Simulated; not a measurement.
# Rh2BaB2, LDA +U with spin-orbit coupling: a self-consistent calculation at fixed positions

Program: an electronic-structure code (development build), plane waves with its own PAW datasets. The cell is strained, with displaced atoms. It was generated, and needn't be a real material.

## Input

Lengths are in Å, energies in eV and positions fractional. Keys for the starting density, mixing and convergence are left out.

```yaml
crystal:
  lattice:
    - [0.050397, 3.938107, 0.020538]
    - [3.694651, 0.050397, 0.039142]
    - [1.816286, 1.964744, -5.680642]
  atoms:
    - { symbol: Rh, position: [0.728007, 0.261221, 0.508007], spin: 1, spin_axis: [0.28925, 0.3129, -0.90467] }
    - { symbol: Rh, position: [0.211321, 0.785473, 0.509832], spin: 1, spin_axis: [0.28925, 0.3129, -0.90467] }
    - { symbol: Ba, position: [0.970924, 0.024482, 0.030964] }
    - { symbol: B, position: [0.338557, 0.273526, 0.36926] }
    - { symbol: B, position: [0.686548, 0.713672, 0.642252] }
kpoints:
  mp_grid: { grid: [5, 5, 3], shift: [0.0, 0.5, 0.0] }
magnetization:
  noncollinear: true
  spin_orbit: true
scf:
  occupations: { method: fermi_dirac, width: 0.0461 }
hamiltonian:
  pseudopotentials: { kind: paw_fr }
  xc: lda
  hubbard:
    projectors: all-electron-ortho-atomic
    sites: [{ species: Rh, l: d, u: 1.42, j: 0.76 }]
basis:
  ecutwfc: 420
```

## Result

- Free energy: -18644.9033 eV per cell, -3728.9807 eV per atom (its zero depends on the PAW datasets)
- Energy extrapolated to zero smearing: -18644.8990 eV per cell
- Valence electrons: 50
- k-points at the start of the run: 75
- Spin: spinor wavefunctions, with every site's spin moment under 0.01 μB

Electrons near each atom are the smooth valence density's integral over a sphere (radii in Å: Rh 1.40, Ba 1.40, B 1.15). The spheres may overlap, only waves up to 11 Å⁻¹ are summed, and the values aren't ionic charges.

| Atom | Electrons |
|---|---|
| Rh 1 | 16.96 |
| Rh 2 | 17.04 |
| Ba 3 | 7.41 |
| B 4 | 3.48 |
| B 5 | 3.25 |

Eigenvalues of the Hubbard occupation matrices (spin and orbital together):

- Rh 1 4d: 0.76 0.76 0.81 0.81 0.84 0.84 0.85 0.85 0.88 0.88
- Rh 2 4d: 0.76 0.76 0.80 0.80 0.82 0.82 0.87 0.87 0.89 0.89

Long-wave Fourier components of the smooth valence density, as its integral over the cell times exp(-iG·r), in electrons:

| h k l | d, Å | Re | Im |
|---|---|---|---|
| 0 0 1 | 5.709 | -25.8 | 0.39 |
| 1 0 0 | 3.733 | 4.34 | 1.25 |
| 1 0 1 | 3.711 | 2.27 | -0.06 |
| 0 1 0 | 3.535 | 5.65 | -1.00 |
| 0 1 1 | 3.493 | 0.06 | -1.10 |
| 0 0 2 | 2.855 | 22.6 | -3.37 |
| 1 0 -1 | 2.750 | 3.82 | 0.68 |
| 1 1 1 | 2.729 | -14.6 | -0.41 |
| 1 0 2 | 2.723 | 5.67 | -0.82 |
| 0 1 -1 | 2.678 | 3.16 | 0.38 |
| 1 -1 0 | 2.659 | -13.3 | -5.76 |
| 0 1 2 | 2.624 | 5.92 | -1.80 |
| 1 1 0 | 2.484 | 18.5 | 0.90 |
| 1 1 2 | 2.442 | 18.5 | -1.82 |

This state isn't known to be the ground state.
